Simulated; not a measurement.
# Bi4I4S4, BLYP: a self-consistent calculation at fixed positions

Program: an electronic-structure code (development build), plane waves with its own PAW datasets. The cell is disordered. It was generated, and needn't be a real material.

## Input

Lengths are in Å, energies in eV and positions fractional. Keys for the starting density, mixing and convergence are left out.

```yaml
crystal:
  lattice:
    - [6.10865, 1.420337, -0.222692]
    - [0.227132, 7.572256, -0.407397]
    - [-0.958797, 0.392483, 8.198637]
  atoms:
    - { symbol: Bi, position: [0.343438, 0.983625, 0.417315] }
    - { symbol: Bi, position: [0.509852, 0.082243, 0.889142] }
    - { symbol: Bi, position: [0.582827, 0.668129, 0.725011] }
    - { symbol: Bi, position: [0.614729, 0.693176, 0.148479] }
    - { symbol: I, position: [0.142995, 0.493868, 0.834455] }
    - { symbol: I, position: [0.994571, 0.296941, 0.118902] }
    - { symbol: I, position: [0.516353, 0.296282, 0.229371] }
    - { symbol: I, position: [0.907974, 0.389517, 0.490562] }
    - { symbol: S, position: [0.49087, 0.312669, 0.587386] }
    - { symbol: S, position: [0.942343, 0.930252, 0.17029] }
    - { symbol: S, position: [0.162521, 0.607296, 0.326392] }
    - { symbol: S, position: [0.146889, 0.880105, 0.888427] }
kpoints:
  mp_grid: { grid: [3, 3, 3], shift: [0.5, 0.0, 0.5] }
magnetization:
  spin_polarized: false
scf:
  occupations: { method: cold, width: 0.1236 }
  lower_state_search: "off"
hamiltonian:
  pseudopotentials: { kind: paw }
  xc: blyp
total_charge: 2
basis:
  ecutwfc: 420
```

## Result

- Free energy: -83459.4205 eV per cell, -6954.9517 eV per atom (its zero depends on the PAW datasets)
- Energy extrapolated to zero smearing: -83459.4209 eV per cell
- Valence electrons: 150
- k-points at the start of the run: 14
- Spin: not polarised

Electrons near each atom are the smooth valence density's integral over a sphere (radii in Å: Bi 1.40, I 1.40, S 1.32). The spheres may overlap, only waves up to 11 Å⁻¹ are summed, and the values aren't ionic charges.

| Atom | Electrons |
|---|---|
| Bi 1 | 12.53 |
| Bi 2 | 12.54 |
| Bi 3 | 12.57 |
| Bi 4 | 12.54 |
| I 5 | 14.93 |
| I 6 | 14.97 |
| I 7 | 14.97 |
| I 8 | 14.91 |
| S 9 | 5.00 |
| S 10 | 4.94 |
| S 11 | 4.92 |
| S 12 | 4.91 |

Long-wave Fourier components of the smooth valence density, as its integral over the cell times exp(-iG·r), in electrons:

| h k l | d, Å | Re | Im |
|---|---|---|---|
| 0 0 1 | 8.182 | 9.92 | -12.2 |
| 0 1 0 | 7.329 | -20.0 | -16.9 |
| 1 0 0 | 6.005 | -12.5 | -3.29 |
| 0 1 1 | 5.534 | -11.1 | -3.38 |
| 0 1 -1 | 5.387 | 19.0 | 7.77 |
| 1 1 0 | 5.375 | -21.2 | -18.7 |
| 1 0 -1 | 5.200 | -6.07 | 2.55 |
| 1 1 -1 | 4.726 | 3.16 | 24.0 |
| 1 0 1 | 4.548 | 7.82 | -2.27 |
| 1 1 1 | 4.290 | -11.1 | 4.09 |
| 1 -1 0 | 4.150 | -18.1 | 2.58 |
| 0 0 2 | 4.091 | -12.3 | 2.85 |
| 1 -1 -1 | 3.880 | 19.6 | 20.6 |
| 0 2 0 | 3.665 | -2.96 | 10.1 |

This state isn't known to be the ground state.
